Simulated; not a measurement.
# O7Be4Te, r2SCAN with spin-orbit coupling: a self-consistent calculation at fixed positions

Program: an electronic-structure code (development build), plane waves with its own PAW datasets. The cell is strained, with displaced atoms. It was generated, and needn't be a real material.

## Input

Lengths are in Å, energies in eV and positions fractional. Keys for the starting density, mixing and convergence are left out.

```yaml
crystal:
  lattice:
    - [0.015434, 3.81392, 3.8936]
    - [3.770654, 0.068407, 3.840626]
    - [3.787579, 3.777872, 0.051482]
  atoms:
    - { symbol: O, position: [0.739773, 0.75806, 0.75184] }
    - { symbol: O, position: [0.746122, 0.266883, 0.235687] }
    - { symbol: O, position: [0.747468, 0.267088, 0.747293] }
    - { symbol: O, position: [0.224667, 0.749994, 0.751849] }
    - { symbol: O, position: [0.223831, 0.727968, 0.29174] }
    - { symbol: O, position: [0.759023, 0.779559, 0.214394] }
    - { symbol: O, position: [0.235101, 0.260524, 0.749369] }
    - { symbol: Be, position: [0.607488, 0.634467, 0.636869] }
    - { symbol: Be, position: [0.125024, 0.641999, 0.615625] }
    - { symbol: Be, position: [0.639367, 0.603982, 0.111275] }
    - { symbol: Be, position: [0.597591, 0.145575, 0.640957] }
    - { symbol: Te, position: [0.98701, 0.990887, 0.023832] }
kpoints:
  mp_grid: { grid: [4, 4, 4], shift: [0.0, 0.0, 0.5] }
magnetization:
  noncollinear: true
  spin_orbit: true
scf:
  occupations: { method: fermi_dirac, width: 0.0669 }
hamiltonian:
  pseudopotentials: { kind: paw_fr }
  xc: r2scan
basis:
  ecutwfc: 500
```

## Result

- Free energy: -11344.3467 eV per cell, -945.3622 eV per atom (its zero depends on the PAW datasets)
- Energy extrapolated to zero smearing: -11344.3467 eV per cell
- Valence electrons: 66
- k-points at the start of the run: 32
- Spin: spinor wavefunctions, with every site's spin moment under 0.01 μB

Electrons near each atom are the smooth valence density's integral over a sphere (radii in Å: O 0.95, Be 1.31, Te 1.40). The spheres may overlap, only waves up to 11 Å⁻¹ are summed, and the values aren't ionic charges.

| Atom | Electrons |
|---|---|
| O 1 | 5.98 |
| O 2 | 6.01 |
| O 3 | 5.93 |
| O 4 | 5.94 |
| O 5 | 5.97 |
| O 6 | 6.03 |
| O 7 | 5.89 |
| Be 8 | 3.95 |
| Be 9 | 5.67 |
| Be 10 | 4.60 |
| Be 11 | 3.98 |
| Te 12 | 15.84 |

Long-wave Fourier components of the smooth valence density, as the integral over the cell of the density times exp(-iG·r), in electrons:

| h k l | d, Å | Re | Im |
|---|---|---|---|
| 1 1 1 | 4.429 | 10.5 | -6.92 |
| 1 0 0 | 4.405 | 12.2 | 7.61 |
| 0 0 1 | 4.351 | 10.5 | 5.50 |
| 0 1 0 | 4.324 | 9.15 | 7.10 |
| 1 1 0 | 3.840 | 15.6 | 4.00 |
| 0 1 1 | 3.771 | 15.4 | -1.80 |
| 1 0 1 | 3.760 | 15.4 | 2.04 |
| 2 1 1 | 2.724 | 3.95 | 1.57 |
| 1 0 -1 | 2.692 | 3.59 | 4.70 |
| 1 2 1 | 2.690 | 4.02 | 1.11 |
| 1 1 2 | 2.674 | 3.94 | -0.28 |
| 1 -1 0 | 2.651 | 3.89 | -0.18 |
| 0 1 -1 | 2.651 | 4.44 | 1.54 |
| 2 2 1 | 2.327 | 6.64 | 4.44 |

This state isn't known to be the ground state.
